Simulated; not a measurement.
# Sn4Sr2Cu2, a composed functional: a self-consistent calculation at fixed positions

Program: an electronic-structure code (development build), plane waves with its own PAW datasets. The cell matches entry 7221228 of the Crystallography Open Database, at 1.006 times its volume per atom.

## Input

Lengths are in Å, energies in eV and positions fractional. Keys for the starting density, mixing and convergence are left out.

```yaml
crystal:
  lattice:
    - [4.578951, 0.0, 0.0]
    - [2.289475, -9.794145, 0.0]
    - [0.0, 0.0, -4.528853]
  atoms:
    - { symbol: Sn, position: [0.042, 0.916, 0.75] }
    - { symbol: Sn, position: [0.958, 0.084, 0.25] }
    - { symbol: Sr, position: [0.391, 0.218, 0.75] }
    - { symbol: Sr, position: [0.609, 0.782, 0.25] }
    - { symbol: Sn, position: [0.751, 0.498, 0.75] }
    - { symbol: Sn, position: [0.249, 0.502, 0.25] }
    - { symbol: Cu, position: [0.174, 0.652, 0.75] }
    - { symbol: Cu, position: [0.826, 0.348, 0.25] }
kpoints:
  mp_grid: { grid: [3, 1, 3], shift: [0, 0, 0] }
magnetization:
  spin_polarized: false
scf:
  occupations: { method: fermi_dirac }
hamiltonian:
  pseudopotentials: { kind: paw }
  xc:
    exchange: pbe
    correlation: pbe
    exx: { coeff: 0.287, omega: 0.181 }
basis:
  ecutwfc: 420
```

## Result

The hybrid ran on the mesh above. Its free energy and density were then corrected to a 4×2×4 mesh, by adding the change that a PBE run showed between the two meshes.

- Free energy: -44462.0841 eV per cell, -5557.7605 eV per atom (its zero depends on the PAW datasets)
- Valence electrons: 114
- k-points at the start of the run: 4
- Spin: not polarised

Electrons near each atom are the smooth valence density's integral over a sphere (radii in Å: Sn 1.40, Sr 1.40, Cu 1.40). The spheres may overlap, only waves up to 11 Å⁻¹ are summed, and the values aren't ionic charges.

| Atom | Electrons |
|---|---|
| Sn 1 | 12.37 |
| Sn 2 | 12.37 |
| Sr 3 | 8.00 |
| Sr 4 | 8.00 |
| Sn 5 | 12.29 |
| Sn 6 | 12.29 |
| Cu 7 | 18.60 |
| Cu 8 | 18.60 |

Long-wave Fourier components of the smooth valence density, as its integral over the cell times exp(-iG·r), in electrons:

| h k l | d, Å | Re | Im |
|---|---|---|---|
| 0 1 0 | 9.794 | -21.2 | 0.00 |
| 0 2 0 | 4.897 | 8.78 | 0.00 |
| 1 0 0 | 4.459 | 25.8 | 0.00 |
| 1 1 0 | 4.459 | 25.8 | 0.00 |
| 0 1 1 | 4.111 | -24.7 | 0.00 |
| 0 1 -1 | 4.111 | 24.7 | 0.00 |
| 1 2 0 | 3.749 | -13.1 | 0.00 |
| 1 -1 0 | 3.749 | -13.1 | 0.00 |
| 0 2 1 | 3.325 | 16.8 | 0.00 |
| 0 2 -1 | 3.325 | -16.8 | 0.00 |
| 0 3 0 | 3.265 | 6.01 | 0.00 |
| 1 0 1 | 3.177 | 20.1 | 0.00 |
| 1 0 -1 | 3.177 | -20.1 | 0.00 |
| 1 1 1 | 3.177 | -20.1 | 0.00 |

This state isn't known to be the ground state.
